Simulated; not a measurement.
# V6Ge2, a composed functional: a self-consistent calculation at fixed positions

Program: an electronic-structure code (development build), plane waves with its own PAW datasets. The cell is a slab in vacuum. It was generated, and needn't be a real material.

## Input

Lengths are in Å, energies in eV and positions fractional. Keys for the starting density, mixing and convergence are left out.

```yaml
crystal:
  lattice:
    - [4.982361, 0.0, 0.0]
    - [-0.059149, -4.937587, 0.0]
    - [0.0, 0.0, 17.944529]
  atoms:
    - { symbol: V, position: [0.008944, 0.48726, 0.240751] }
    - { symbol: V, position: [0.267647, 0.980059, 0.030992] }
    - { symbol: V, position: [0.998524, 0.494392, 0.105668] }
    - { symbol: V, position: [0.756593, 0.000687, 0.029047] }
    - { symbol: V, position: [0.488147, 0.739278, 0.174762] }
    - { symbol: V, position: [0.492957, 0.236886, 0.172101] }
    - { symbol: Ge, position: [0.986948, 0.991307, 0.170107] }
    - { symbol: Ge, position: [0.489643, 0.491322, 0.040671] }
kpoints:
  mp_grid: { grid: [4, 4, 1], shift: [0.5, 0.5, 0.0] }
magnetization:
  spin_polarized: false
scf:
  occupations: { method: cold, width: 0.0691 }
  lower_state_search: "off"
hamiltonian:
  pseudopotentials: { kind: paw }
  xc: { exchange: { slater: 0.29, rpw86: 0.71 }, correlation: vwn5 }
basis:
  ecutwfc: 420
```

## Result

- Free energy: -26216.7165 eV per cell, -3277.0896 eV per atom (its zero depends on the PAW datasets)
- Energy extrapolated to zero smearing: -26216.7174 eV per cell
- Valence electrons: 106
- k-points at the start of the run: 8
- Spin: not polarised

Electrons near each atom are the smooth valence density's integral over a sphere (radii in Å: V 1.40, Ge 1.40). The spheres may overlap, only waves up to 11 Å⁻¹ are summed, and the values aren't ionic charges.

| Atom | Electrons |
|---|---|
| V 1 | 11.91 |
| V 2 | 12.07 |
| V 3 | 12.10 |
| V 4 | 12.02 |
| V 5 | 12.12 |
| V 6 | 12.14 |
| Ge 7 | 13.11 |
| Ge 8 | 13.08 |

Long-wave Fourier components of the smooth valence density, as its integral over the cell times exp(-iG·r), in electrons:

| h k l | d, Å | Re | Im |
|---|---|---|---|
| 0 0 1 | 17.945 | 67.9 | -63.8 |
| 0 0 2 | 8.972 | 3.99 | -60.3 |
| 0 0 3 | 5.981 | -13.7 | -16.6 |
| 1 0 0 | 4.982 | -0.96 | -1.57 |
| 0 1 0 | 4.938 | -0.02 | 0.07 |
| 1 0 1 | 4.800 | -8.44 | -6.17 |
| 1 0 -1 | 4.800 | -6.16 | 4.64 |
| 0 1 1 | 4.761 | 5.63 | 6.05 |
| 0 1 -1 | 4.761 | 6.31 | -5.16 |
| 0 0 4 | 4.486 | 9.81 | 3.43 |
| 1 0 2 | 4.356 | -13.5 | 2.03 |
| 1 0 -2 | 4.356 | -12.0 | -1.45 |
| 0 1 2 | 4.326 | 10.5 | 0.12 |
| 0 1 -2 | 4.326 | 10.3 | 1.30 |

This state isn't known to be the ground state.
